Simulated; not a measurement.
# Sb3Nd2Ni4, r2SCAN: a self-consistent calculation at fixed positions

Program: an electronic-structure code (development build), plane waves with its own PAW datasets. The cell is a crystal's, with a point defect. It was generated, and needn't be a real material.

## Input

Lengths are in Å, energies in eV and positions fractional. Keys for the starting density, mixing and convergence are left out.

```yaml
crystal:
  lattice:
    - [-2.238049, 6.4047, 4.72799]
    - [4.29644, -0.02564, -0.044549]
    - [2.186768, 2.237954, -4.884285]
  atoms:
    - { symbol: Sb, position: [0.157134, 0.365091, 0.449247] }
    - { symbol: Sb, position: [0.672915, 0.345544, 0.980837] }
    - { symbol: Sb, position: [0.818767, 0.602439, 0.528873] }
    - { symbol: Nd, position: [0.994257, 0.031039, 0.982249] }
    - { symbol: Nd, position: [0.503071, 0.030788, 0.471664] }
    - { symbol: Ni, position: [0.345562, 0.232927, 0.890949] }
    - { symbol: Ni, position: [0.875284, 0.212284, 0.395517] }
    - { symbol: Ni, position: [0.095398, 0.715871, 0.597782] }
    - { symbol: Ni, position: [0.631212, 0.766626, 0.131347] }
kpoints:
  mp_grid: { grid: [3, 5, 4], shift: [0.5, 0.5, 0.0] }
magnetization:
  spin_polarized: false
scf:
  occupations: { method: fermi_dirac }
  lower_state_search: standard
hamiltonian:
  pseudopotentials: { kind: paw }
  xc: r2scan
basis:
  ecutwfc: 500
```

## Result

- Free energy: -57564.6905 eV per cell, -6396.0767 eV per atom (its zero depends on the PAW datasets)
- Energy extrapolated to zero smearing: -57564.2875 eV per cell
- Valence electrons: 145
- k-points at the start of the run: 31
- Spin: not polarised

Electrons near each atom are the smooth valence density's integral over a sphere (radii in Å: Sb 1.40, Nd 1.40, Ni 1.38). The spheres may overlap, only waves up to 11 Å⁻¹ are summed, and the values aren't ionic charges.

| Atom | Electrons |
|---|---|
| Sb 1 | 13.63 |
| Sb 2 | 13.55 |
| Sb 3 | 13.78 |
| Nd 4 | 11.55 |
| Nd 5 | 11.49 |
| Ni 6 | 17.46 |
| Ni 7 | 18.45 |
| Ni 8 | 18.26 |
| Ni 9 | 18.06 |

Long-wave Fourier components of the smooth valence density, as its integral over the cell times exp(-iG·r), in electrons:

| h k l | d, Å | Re | Im |
|---|---|---|---|
| 1 0 0 | 7.776 | 11.9 | 14.6 |
| 0 0 1 | 5.250 | -14.0 | -3.08 |
| 1 0 -1 | 4.820 | -54.0 | 1.50 |
| 1 0 1 | 3.997 | -8.52 | 8.66 |
| 1 -1 -1 | 3.955 | 3.50 | -6.91 |
| 0 1 0 | 3.893 | -1.38 | -13.7 |
| 2 0 0 | 3.888 | -1.25 | -10.2 |
| 1 -1 0 | 3.788 | 2.48 | -4.75 |
| 0 1 1 | 3.780 | 11.6 | -13.8 |
| 2 0 -1 | 3.474 | 1.25 | -5.17 |
| 2 -1 -1 | 3.316 | -13.0 | -5.52 |
| 1 1 0 | 3.238 | -14.6 | 0.13 |
| 2 -1 0 | 3.065 | -14.7 | 0.85 |
| 1 1 1 | 3.027 | -12.7 | -5.18 |

This state isn't known to be the ground state.
